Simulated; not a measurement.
# Sb2Cd2Br2S4, PBE: a self-consistent calculation at fixed positions

Program: an electronic-structure code (development build), plane waves with its own PAW datasets. The cell matches entry 4001492 of the Crystallography Open Database, at 0.979 times its volume per atom.

## Input

Lengths are in Å, energies in eV and positions fractional. Keys for the starting density, mixing and convergence are left out.

```yaml
crystal:
  lattice:
    - [0.0, 3.902642, 0.0]
    - [6.422333, -1.951321, 0.0]
    - [0.1858, 0.0, -9.589509]
  atoms:
    - { symbol: Sb, position: [0.28673, 0.57346, 0.31185] }
    - { symbol: Sb, position: [0.71327, 0.42654, 0.68815] }
    - { symbol: Cd, position: [0.0, 0.0, 0.0] }
    - { symbol: Cd, position: [0.0, 0.0, 0.5] }
    - { symbol: Br, position: [0.36487, 0.72974, 0.92411] }
    - { symbol: Br, position: [0.63513, 0.27026, 0.07589] }
    - { symbol: S, position: [0.35424, 0.70848, 0.54971] }
    - { symbol: S, position: [0.64576, 0.29152, 0.45029] }
    - { symbol: S, position: [0.91539, 0.83078, 0.25877] }
    - { symbol: S, position: [0.08461, 0.16922, 0.74123] }
kpoints:
  mp_grid: { grid: [5, 3, 2], shift: [0.0, 0.5, 0.0] }
magnetization:
  spin_polarized: false
scf:
  occupations: { method: fermi_dirac }
  lower_state_search: "off"
hamiltonian:
  pseudopotentials: { kind: paw }
  xc: pbe
basis:
  ecutwfc: 420
```

## Result

- Free energy: -38657.4758 eV per cell, -3865.7476 eV per atom (its zero depends on the PAW datasets)
- Energy extrapolated to zero smearing: -38657.4757 eV per cell
- Valence electrons: 108
- k-points at the start of the run: 16
- Spin: not polarised

Electrons near each atom are the smooth valence density's integral over a sphere (radii in Å: Sb 1.40, Cd 1.40, Br 1.40, S 1.32). The spheres may overlap, only waves up to 11 Å⁻¹ are summed, and the values aren't ionic charges.

| Atom | Electrons |
|---|---|
| Sb 1 | 12.95 |
| Sb 2 | 12.95 |
| Cd 3 | 18.66 |
| Cd 4 | 18.70 |
| Br 5 | 6.09 |
| Br 6 | 6.09 |
| S 7 | 5.34 |
| S 8 | 5.34 |
| S 9 | 5.34 |
| S 10 | 5.34 |

Long-wave Fourier components of the smooth valence density, as its integral over the cell times exp(-iG·r), in electrons:

| h k l | d, Å | Re | Im |
|---|---|---|---|
| 0 0 1 | 9.589 | -10.3 | 0.00 |
| 0 1 0 | 6.421 | 13.7 | 0.00 |
| 0 1 1 | 5.384 | 19.6 | 0.00 |
| 0 1 -1 | 5.288 | -1.40 | 0.00 |
| 0 0 2 | 4.795 | 21.1 | 0.00 |
| 0 1 2 | 3.878 | 28.7 | 0.00 |
| 0 1 -2 | 3.807 | 48.0 | 0.00 |
| 1 0 0 | 3.734 | 22.2 | 0.00 |
| 1 -1 0 | 3.734 | 22.2 | 0.00 |
| 1 0 1 | 3.486 | -9.41 | 0.00 |
| 1 -1 -1 | 3.486 | -9.41 | 0.00 |
| 1 0 -1 | 3.473 | 11.1 | 0.00 |
| 1 -1 1 | 3.473 | 11.1 | 0.00 |
| 0 2 0 | 3.211 | 24.8 | 0.00 |

This state isn't known to be the ground state.
